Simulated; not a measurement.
# Pb2Ni3S2, r2SCAN +U: a self-consistent calculation at fixed positions

Program: an electronic-structure code (development build), plane waves with its own PAW datasets. The cell is a slab in vacuum. It was generated, and needn't be a real material.

## Input

Lengths are in Å, energies in eV and positions fractional. Keys for the starting density, mixing and convergence are left out.

```yaml
crystal:
  lattice:
    - [5.504214, 0.0, 0.0]
    - [-0.091758, 5.584195, 0.0]
    - [0.0, 0.0, 19.39314144]
  atoms:
    - { symbol: Pb, position: [0.895404, 0.898691, 0.4500999] }
    - { symbol: Pb, position: [0.398604, 0.39836, 0.43829928] }
    - { symbol: Ni, position: [0.66041, 0.118399, 0.54679964], spin: 2.0 }
    - { symbol: Ni, position: [0.155424, 0.11485, 0.54684275], spin: 2.0 }
    - { symbol: Ni, position: [0.911036, 0.400289, 0.4442463], spin: 2.0 }
    - { symbol: S, position: [0.900188, 0.422031, 0.56170072] }
    - { symbol: S, position: [0.41324, 0.783277, 0.52917976] }
kpoints:
  mp_grid: { grid: [3, 3, 1], shift: [0.5, 0.5, 0.0] }
magnetization:
  spin_polarized: true
scf:
  occupations: { method: fermi_dirac }
hamiltonian:
  pseudopotentials: { kind: paw }
  xc: r2scan
  hubbard:
    projectors: all-electron-ortho-atomic
    sites: [{ species: Ni, l: d, u_eff: 2.88 }]
efield:
  axis: 3
  dipole_correction: true
basis:
  ecutwfc: 500
```

## Result

- Free energy: -43184.7845 eV per cell, -6169.2549 eV per atom (its zero depends on the PAW datasets)
- Energy extrapolated to zero smearing: -43184.7444 eV per cell
- Valence electrons: 94
- k-points at the start of the run: 5
- Spin: collinear
- Total spin moment of the cell: about 2.2 μB

Electrons near each atom are the smooth valence density's integral over a sphere (radii in Å: Pb 1.40, Ni 1.38, S 1.32). The spheres may overlap, only waves up to 11 Å⁻¹ are summed, and the values aren't ionic charges. The spin moments are the program's own, from other spheres that don't overlap.

| Atom | Electrons | Spin moment, μB |
|---|---|---|
| Pb 1 | 11.99 | -0.01 |
| Pb 2 | 11.97 | -0.07 |
| Ni 3 | 17.66 | 0.64 |
| Ni 4 | 17.43 | 0.96 |
| Ni 5 | 17.46 | 0.89 |
| S 6 | 5.44 | -0.03 |
| S 7 | 5.25 | -0.05 |

Long-wave Fourier components of the smooth valence density, as its integral over the cell times exp(-iG·r), in electrons:

| h k l | d, Å | Re | Im |
|---|---|---|---|
| 0 0 1 | 19.393 | -88.0 | -1.84 |
| 0 0 2 | 9.697 | 71.3 | 2.68 |
| 0 0 3 | 6.464 | -47.8 | -1.95 |
| 0 1 0 | 5.584 | 7.63 | -29.2 |
| 1 0 0 | 5.503 | 14.0 | 9.57 |
| 0 1 1 | 5.366 | -5.45 | 38.0 |
| 0 1 -1 | 5.366 | -10.5 | 16.5 |
| 1 0 1 | 5.294 | -11.2 | -12.2 |
| 1 0 -1 | 5.294 | -14.9 | -5.65 |
| 0 0 4 | 4.848 | 21.9 | -0.26 |
| 0 1 2 | 4.839 | 3.83 | -41.8 |
| 0 1 -2 | 4.839 | 13.7 | -1.85 |
| 1 0 2 | 4.786 | 6.71 | 13.5 |
| 1 0 -2 | 4.786 | 14.1 | 0.82 |

This state isn't known to be the ground state.
